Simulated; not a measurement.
# Te2Dy6Fe, PBE: a self-consistent calculation at fixed positions

Program: an electronic-structure code (development build), plane waves with its own PAW datasets. The cell is disordered. It was generated, and needn't be a real material.

## Input

Lengths are in Å, energies in eV and positions fractional. Keys for the starting density, mixing and convergence are left out.

```yaml
crystal:
  lattice:
    - [5.738099, -0.102953, 0.167322]
    - [-0.218608, 6.723464, 0.109454]
    - [-0.534957, 0.054798, 6.268244]
  atoms:
    - { symbol: Te, position: [0.706623, 0.679369, 0.029776] }
    - { symbol: Te, position: [0.898241, 0.925638, 0.30319] }
    - { symbol: Dy, position: [0.348035, 0.660217, 0.35032] }
    - { symbol: Dy, position: [0.679821, 0.251474, 0.075963] }
    - { symbol: Dy, position: [0.635229, 0.955848, 0.677599] }
    - { symbol: Fe, position: [0.16776, 0.238453, 0.247671] }
    - { symbol: Dy, position: [0.272332, 0.294047, 0.715104] }
    - { symbol: Dy, position: [0.172331, 0.735698, 0.862038] }
    - { symbol: Dy, position: [0.775095, 0.418515, 0.547834] }
kpoints:
  mp_grid: { grid: [3, 3, 3], shift: [0.5, 0.5, 0.0] }
magnetization:
  spin_polarized: false
scf:
  occupations: { method: fermi_dirac }
  lower_state_search: "off"
hamiltonian:
  pseudopotentials: { kind: paw }
  xc: pbe
basis:
  ecutwfc: 420
```

## Result

- Free energy: -82050.4074 eV per cell, -9116.7119 eV per atom (its zero depends on the PAW datasets)
- Energy extrapolated to zero smearing: -82048.2513 eV per cell
- Valence electrons: 168
- k-points at the start of the run: 14
- Spin: not polarised

Electrons near each atom are the smooth valence density's integral over a sphere (radii in Å: Te 1.40, Dy 1.40, Fe 1.40). The spheres may overlap, only waves up to 11 Å⁻¹ are summed, and the values aren't ionic charges.

| Atom | Electrons |
|---|---|
| Te 1 | 14.42 |
| Te 2 | 14.36 |
| Dy 3 | 18.02 |
| Dy 4 | 18.06 |
| Dy 5 | 18.12 |
| Fe 6 | 15.34 |
| Dy 7 | 18.01 |
| Dy 8 | 18.00 |
| Dy 9 | 18.00 |

Long-wave Fourier components of the smooth valence density, as the integral over the cell of the density times exp(-iG·r), in electrons:

| h k l | d, Å | Re | Im |
|---|---|---|---|
| 0 1 0 | 6.717 | -7.04 | -1.89 |
| 0 0 1 | 6.279 | -2.44 | -1.10 |
| 1 0 0 | 5.726 | -5.97 | 7.61 |
| 0 1 1 | 4.645 | 1.04 | 6.88 |
| 0 1 -1 | 4.531 | 4.20 | 5.13 |
| 1 -1 0 | 4.466 | 0.71 | 11.6 |
| 1 0 -1 | 4.351 | -3.29 | 13.6 |
| 1 1 0 | 4.257 | 5.81 | 9.64 |
| 1 0 1 | 4.120 | 4.19 | -6.35 |
| 1 -1 -1 | 3.746 | -10.4 | 2.94 |
| 1 1 -1 | 3.565 | 15.9 | 31.2 |
| 1 -1 1 | 3.541 | 7.06 | -31.9 |
| 1 1 1 | 3.483 | -7.01 | -14.0 |
| 0 2 0 | 3.359 | -38.3 | 10.1 |

This state isn't known to be the ground state. Spin polarisation was switched off, and a magnetic state may lie much lower.
